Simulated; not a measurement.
# S4Er2Cr2, PBE: a self-consistent calculation at fixed positions

Program: an electronic-structure code (development build), plane waves with its own PAW datasets. The cell is a known structure type with other elements put in, at an estimated volume. It was generated, and needn't be a real material.

## Input

Lengths are in Å, energies in eV and positions fractional. Keys for the starting density, mixing and convergence are left out.

```yaml
crystal:
  lattice:
    - [1.61757529, 2.80172142, 0.0]
    - [-1.61757529, 2.80172142, 0.0]
    - [0.0, 0.0, 15.10648407]
  atoms:
    - { symbol: S, position: [0.0, 0.0, 0.156] }
    - { symbol: S, position: [0.0, 0.0, 0.656] }
    - { symbol: S, position: [0.0, 0.0, 0.344] }
    - { symbol: S, position: [0.0, 0.0, 0.844] }
    - { symbol: Er, position: [0.0, 0.0, 0.5], spin: 3.0 }
    - { symbol: Er, position: [0.0, 0.0, 0.0], spin: 3.0 }
    - { symbol: Cr, position: [0.3333, 0.3334, 0.25], spin: 3.0 }
    - { symbol: Cr, position: [0.6666, 0.6667, 0.75], spin: 3.0 }
kpoints:
  mp_grid: { grid: [6, 6, 2], shift: [0.0, 0.0, 0.0] }
magnetization:
  spin_polarized: true
scf:
  occupations: { method: fermi_dirac }
hamiltonian:
  pseudopotentials: { kind: paw }
  xc: pbe
basis:
  ecutwfc: 420
```

## Result

- Free energy: -34540.3145 eV per cell, -4317.5393 eV per atom (its zero depends on the PAW datasets)
- Energy extrapolated to zero smearing: -34540.1046 eV per cell
- Valence electrons: 96
- k-points at the start of the run: 40 (the crystal's symmetry wasn't imposed)
- Spin: collinear
- Total spin moment of the cell: about 8.2 μB

Electrons near each atom are the smooth valence density's integral over a sphere (radii in Å: S 1.32, Er 1.40, Cr 1.40). The spheres may overlap, only waves up to 11 Å⁻¹ are summed, and the values aren't ionic charges. The spin moments are the program's own, from other spheres that don't overlap.

| Atom | Electrons | Spin moment, μB |
|---|---|---|
| S 1 | 5.63 | -0.05 |
| S 2 | 5.63 | -0.05 |
| S 3 | 5.63 | -0.05 |
| S 4 | 5.63 | -0.05 |
| Er 5 | 20.39 | 2.56 |
| Er 6 | 20.39 | 2.56 |
| Cr 7 | 13.76 | 1.30 |
| Cr 8 | 13.76 | 1.30 |

Long-wave Fourier components of the smooth valence density, as its integral over the cell times exp(-iG·r), in electrons:

| h k l | d, Å | Re | Im |
|---|---|---|---|
| 0 0 2 | 7.553 | 6.53 | 0.00 |
| 0 0 4 | 3.777 | 44.1 | 0.00 |
| 0 1 0 | 2.802 | 28.1 | 0.00 |
| 1 0 0 | 2.802 | 28.1 | 0.00 |
| 1 1 0 | 2.802 | 28.1 | 0.00 |
| 0 1 1 | 2.755 | -15.3 | 0.00 |
| 0 1 -1 | 2.755 | 15.3 | 0.00 |
| 1 0 1 | 2.755 | -15.3 | 0.00 |
| 1 0 -1 | 2.755 | 15.3 | 0.00 |
| 1 1 1 | 2.755 | 15.3 | 0.00 |
| 1 1 -1 | 2.755 | -15.3 | 0.00 |
| 0 1 2 | 2.627 | 31.9 | 0.00 |
| 0 1 -2 | 2.627 | 31.9 | 0.00 |
| 1 0 2 | 2.627 | 31.9 | 0.00 |

This state isn't known to be the ground state. An open f shell has many self-consistent states, and a run often ends in a higher one.
